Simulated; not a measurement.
# F2Gd2Ti4, PBE: a self-consistent calculation at fixed positions

Program: an electronic-structure code (development build), plane waves with its own PAW datasets. The cell is a known structure type with other elements put in, then strained and with its atoms displaced. It was generated, and needn't be a real material.

## Input

Lengths are in Å, energies in eV and positions fractional. Keys for the starting density, mixing and convergence are left out.

```yaml
crystal:
  lattice:
    - [2.663702, 4.493628, -0.003936]
    - [2.685321, -4.506466, 0.024456]
    - [-0.025903, 0.021283, -6.719951]
  atoms:
    - { symbol: F, position: [0.746743, 0.252059, 0.009615] }
    - { symbol: F, position: [0.251601, 0.74923, 0.008801] }
    - { symbol: Gd, position: [0.996723, 0.994492, 0.503325] }
    - { symbol: Ti, position: [0.340429, 0.663564, 0.743264] }
    - { symbol: Ti, position: [0.645387, 0.331142, 0.740248] }
    - { symbol: Ti, position: [0.664118, 0.340573, 0.253481] }
    - { symbol: Ti, position: [0.343805, 0.659658, 0.250336] }
    - { symbol: Gd, position: [0.003331, 0.001843, 0.003769] }
kpoints:
  mp_grid: { grid: [4, 4, 3], shift: [0.0, 0.0, 0.0] }
magnetization:
  spin_polarized: false
scf:
  occupations: { method: fermi_dirac }
  lower_state_search: "off"
hamiltonian:
  pseudopotentials: { kind: paw }
  xc: pbe
basis:
  ecutwfc: 420
```

## Result

- Free energy: -30265.8544 eV per cell, -3783.2318 eV per atom (its zero depends on the PAW datasets)
- Energy extrapolated to zero smearing: -30265.0218 eV per cell
- Valence electrons: 98
- k-points at the start of the run: 26
- Spin: not polarised

Electrons near each atom are the smooth valence density's integral over a sphere (radii in Å: F 0.96, Gd 1.40, Ti 1.40). The spheres may overlap, only waves up to 11 Å⁻¹ are summed, and the values aren't ionic charges.

| Atom | Electrons |
|---|---|
| F 1 | 6.83 |
| F 2 | 6.84 |
| Gd 3 | 15.83 |
| Ti 4 | 10.84 |
| Ti 5 | 10.79 |
| Ti 6 | 11.11 |
| Ti 7 | 11.07 |
| Gd 8 | 15.98 |

Long-wave Fourier components of the smooth valence density, as its integral over the cell times exp(-iG·r), in electrons:

| h k l | d, Å | Re | Im |
|---|---|---|---|
| 0 0 1 | 6.720 | 11.6 | -0.83 |
| 0 1 0 | 4.608 | 8.02 | 0.17 |
| 1 0 0 | 4.588 | 6.62 | -0.24 |
| 1 -1 0 | 4.500 | -0.33 | -0.47 |
| 0 1 -1 | 3.818 | 0.39 | -0.90 |
| 1 0 -1 | 3.795 | -0.22 | -0.08 |
| 1 0 1 | 3.783 | 1.17 | -1.47 |
| 0 1 1 | 3.783 | 0.58 | 0.32 |
| 1 -1 1 | 3.750 | -10.7 | 1.01 |
| 1 -1 -1 | 3.728 | -11.4 | -0.50 |
| 0 0 2 | 3.360 | 2.33 | -3.59 |
| 0 1 -2 | 2.728 | 33.1 | 0.61 |
| 1 0 -2 | 2.715 | 33.8 | 0.37 |
| 1 0 2 | 2.707 | 33.7 | 0.00 |

This state isn't known to be the ground state.
